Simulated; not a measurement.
# Fe4Ge4Pr2, PBE: a self-consistent calculation at fixed positions

Program: an electronic-structure code (development build), plane waves with its own PAW datasets. The cell is disordered. It was generated, and needn't be a real material.

## Input

Lengths are in Å, energies in eV and positions fractional. Keys for the starting density, mixing and convergence are left out.

```yaml
crystal:
  lattice:
    - [5.710576, -0.718232, -0.549698]
    - [-1.031146, 5.580634, -1.393301]
    - [0.654711, 0.353144, 5.637285]
  atoms:
    - { symbol: Fe, position: [0.315391, 0.256146, 0.824624] }
    - { symbol: Fe, position: [0.6467, 0.544937, 0.093948] }
    - { symbol: Fe, position: [0.820078, 0.933802, 0.97147] }
    - { symbol: Fe, position: [0.542527, 0.94824, 0.574158] }
    - { symbol: Ge, position: [0.589985, 0.58221, 0.68219] }
    - { symbol: Ge, position: [0.551302, 0.258267, 0.3527] }
    - { symbol: Ge, position: [0.318763, 0.547835, 0.361694] }
    - { symbol: Ge, position: [0.975129, 0.363487, 0.019746] }
    - { symbol: Pr, position: [0.298393, 0.814818, 0.993493] }
    - { symbol: Pr, position: [0.006597, 0.849085, 0.494579] }
kpoints:
  mp_grid: { grid: [3, 3, 3], shift: [0.5, 0.5, 0.5] }
magnetization:
  spin_polarized: false
scf:
  occupations: { method: fermi_dirac }
  lower_state_search: "off"
hamiltonian:
  pseudopotentials: { kind: paw }
  xc: pbe
basis:
  ecutwfc: 420
```

## Result

- Free energy: -48967.1336 eV per cell, -4896.7134 eV per atom (its zero depends on the PAW datasets)
- Energy extrapolated to zero smearing: -48966.6717 eV per cell
- Valence electrons: 146
- k-points at the start of the run: 14
- Spin: not polarised

Electrons near each atom are the smooth valence density's integral over a sphere (radii in Å: Fe 1.40, Ge 1.40, Pr 1.40). The spheres may overlap, only waves up to 11 Å⁻¹ are summed, and the values aren't ionic charges.

| Atom | Electrons |
|---|---|
| Fe 1 | 15.68 |
| Fe 2 | 16.00 |
| Fe 3 | 15.72 |
| Fe 4 | 15.79 |
| Ge 5 | 13.58 |
| Ge 6 | 13.24 |
| Ge 7 | 13.39 |
| Ge 8 | 13.11 |
| Pr 9 | 10.64 |
| Pr 10 | 10.57 |

Long-wave Fourier components of the smooth valence density, as the integral over the cell of the density times exp(-iG·r), in electrons:

| h k l | d, Å | Re | Im |
|---|---|---|---|
| 0 0 1 | 5.569 | 11.6 | 4.41 |
| 1 0 0 | 5.561 | -30.4 | 6.51 |
| 0 1 0 | 5.511 | -9.10 | 5.23 |
| 1 -1 0 | 4.592 | 20.0 | 2.61 |
| 0 1 -1 | 4.384 | -6.16 | -22.3 |
| 1 0 -1 | 4.025 | 18.8 | 11.6 |
| 1 0 1 | 3.851 | 24.8 | 5.19 |
| 1 -1 1 | 3.797 | 5.99 | 19.0 |
| 0 1 1 | 3.573 | -8.51 | 7.95 |
| 1 1 0 | 3.469 | 0.65 | 5.68 |
| 1 -1 -1 | 3.334 | 13.7 | -8.30 |
| 1 1 -1 | 3.172 | -11.1 | 1.80 |
| 2 -1 0 | 2.811 | -2.41 | 19.1 |
| 1 -2 0 | 2.791 | -4.67 | 1.13 |

This state isn't known to be the ground state. Spin polarisation was switched off, and a magnetic state may lie much lower.
